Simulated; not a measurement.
# Br3Be2, a composed functional: a self-consistent calculation at fixed positions

Program: an electronic-structure code (development build), plane waves with its own PAW datasets. The cell is a crystal's, with a point defect. It was generated, and needn't be a real material.

## Input

Lengths are in Å, energies in eV and positions fractional. Keys for the starting density, mixing and convergence are left out.

```yaml
crystal:
  lattice:
    - [-0.03135, -0.011823, 5.641544]
    - [5.623515, 0.045904, -0.031497]
    - [2.870315, 5.2907, -2.847617]
  atoms:
    - { symbol: Br, position: [0.115551, 0.10134, 0.230203] }
    - { symbol: Br, position: [0.884483, 0.907753, 0.761609] }
    - { symbol: Br, position: [0.618317, 0.664916, 0.23729] }
    - { symbol: Be, position: [0.248887, 0.006419, 0.99932] }
    - { symbol: Be, position: [0.750367, 0.00349, 0.996819] }
kpoints:
  mp_grid: { grid: [4, 4, 4], shift: [0.5, 0.0, 0.5] }
magnetization:
  spin_polarized: false
scf:
  occupations: { method: fermi_dirac }
  lower_state_search: "off"
hamiltonian:
  pseudopotentials: { kind: paw }
  xc: { exchange: { slater: 0.25, b88: 0.75 }, correlation: vwn5 }
basis:
  ecutwfc: 420
```

## Result

- Free energy: -8590.6492 eV per cell, -1718.1298 eV per atom (its zero depends on the PAW datasets)
- Energy extrapolated to zero smearing: -8590.5879 eV per cell
- Valence electrons: 25
- k-points at the start of the run: 32
- Spin: not polarised

Electrons near each atom are the smooth valence density's integral over a sphere (radii in Å: Br 1.40, Be 1.31). The spheres may overlap, only waves up to 11 Å⁻¹ are summed, and the values aren't ionic charges.

| Atom | Electrons |
|---|---|
| Br 1 | 6.15 |
| Br 2 | 6.14 |
| Br 3 | 6.13 |
| Be 4 | 1.76 |
| Be 5 | 1.75 |

Long-wave Fourier components of the smooth valence density, as its integral over the cell times exp(-iG·r), in electrons:

| h k l | d, Å | Re | Im |
|---|---|---|---|
| 0 0 1 | 5.261 | 3.92 | -5.14 |
| 0 1 1 | 4.993 | 1.51 | 2.87 |
| 1 0 -1 | 4.980 | 3.70 | -3.63 |
| 1 0 0 | 4.963 | 3.80 | 3.42 |
| 0 1 0 | 4.926 | 7.90 | 4.04 |
| 1 -1 -1 | 4.005 | 0.95 | 4.14 |
| 1 1 0 | 3.961 | 1.09 | -4.15 |
| 1 -1 -2 | 3.209 | -9.34 | -0.28 |
| 1 1 1 | 3.177 | -9.17 | 0.42 |
| 1 -1 0 | 3.165 | 9.26 | 1.12 |
| 1 1 -1 | 3.151 | 9.17 | -1.26 |
| 0 1 2 | 2.998 | -2.64 | -2.28 |
| 1 0 -2 | 2.984 | -1.61 | -2.06 |
| 1 0 1 | 2.973 | -1.53 | 2.13 |

This state isn't known to be the ground state.
